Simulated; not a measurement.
# Ni2Sb2Mn2, a composed functional: a self-consistent calculation at fixed positions

Program: an electronic-structure code (development build), plane waves with its own PAW datasets. The cell matches entry 1538783 of the Crystallography Open Database, at 0.970 times its volume per atom.

## Input

Lengths are in Å, energies in eV and positions fractional. Keys for the starting density, mixing and convergence are left out.

```yaml
crystal:
  lattice:
    - [0.0, 2.92267038, 2.92267038]
    - [5.84534077, 0.0, 5.84534077]
    - [2.92267038, 2.92267038, 0.0]
  atoms:
    - { symbol: Ni, position: [0.5, 0.25, 0.5], spin: 2.0 }
    - { symbol: Ni, position: [0.5, 0.75, 0.5], spin: 2.0 }
    - { symbol: Sb, position: [0.0, 0.0, 0.0], spin: 0.0 }
    - { symbol: Sb, position: [0.0, 0.5, 0.0], spin: 0.0 }
    - { symbol: Mn, position: [0.25, 0.125, 0.25], spin: 4.5 }
    - { symbol: Mn, position: [0.25, 0.625, 0.25], spin: 4.5 }
kpoints:
  mp_grid: { grid: [5, 3, 5], shift: [0.5, 0.5, 0.5] }
magnetization:
  spin_polarized: true
scf:
  occupations: { method: fermi_dirac }
hamiltonian:
  pseudopotentials: { kind: paw }
  xc: { exchange: pbe, correlation: lyp }
basis:
  ecutwfc: 420
```

## Result

- Free energy: -32438.9127 eV per cell, -5406.4855 eV per atom (its zero depends on the PAW datasets)
- Energy extrapolated to zero smearing: -32438.8353 eV per cell
- Valence electrons: 96
- k-points at the start of the run: 24
- Spin: collinear
- Total spin moment of the cell: about 5.9 μB

Electrons near each atom are the smooth valence density's integral over a sphere (radii in Å: Ni 1.38, Sb 1.40, Mn 1.40). The spheres may overlap, only waves up to 11 Å⁻¹ are summed, and the values aren't ionic charges. The spin moments are the program's own, from other spheres that don't overlap.

| Atom | Electrons | Spin moment, μB |
|---|---|---|
| Ni 1 | 17.64 | 0.40 |
| Ni 2 | 17.64 | 0.40 |
| Sb 3 | 13.44 | -0.05 |
| Sb 4 | 13.44 | -0.05 |
| Mn 5 | 14.94 | 2.55 |
| Mn 6 | 14.94 | 2.55 |

Long-wave Fourier components of the smooth valence density, as its integral over the cell times exp(-iG·r), in electrons:

| h k l | d, Å | Re | Im |
|---|---|---|---|
| 0 2 0 | 3.375 | -9.26 | -22.3 |
| 0 0 1 | 3.375 | -9.26 | -22.3 |
| 1 0 0 | 3.375 | -9.26 | -22.3 |
| 1 2 1 | 3.375 | -9.26 | 22.3 |
| 1 2 0 | 2.923 | 23.8 | 0.00 |
| 0 2 1 | 2.923 | 23.8 | 0.00 |
| 1 0 1 | 2.923 | 23.8 | 0.00 |
| 0 2 -1 | 2.067 | 49.2 | 0.00 |
| 1 -2 0 | 2.067 | 49.2 | 0.00 |
| 1 4 1 | 2.067 | 49.2 | 0.00 |
| 1 0 -1 | 2.067 | 49.2 | 0.00 |
| 2 2 1 | 2.067 | 49.2 | 0.00 |
| 1 2 2 | 2.067 | 49.2 | 0.00 |
| 1 -2 1 | 1.762 | -8.82 | -12.9 |

This state isn't known to be the ground state.
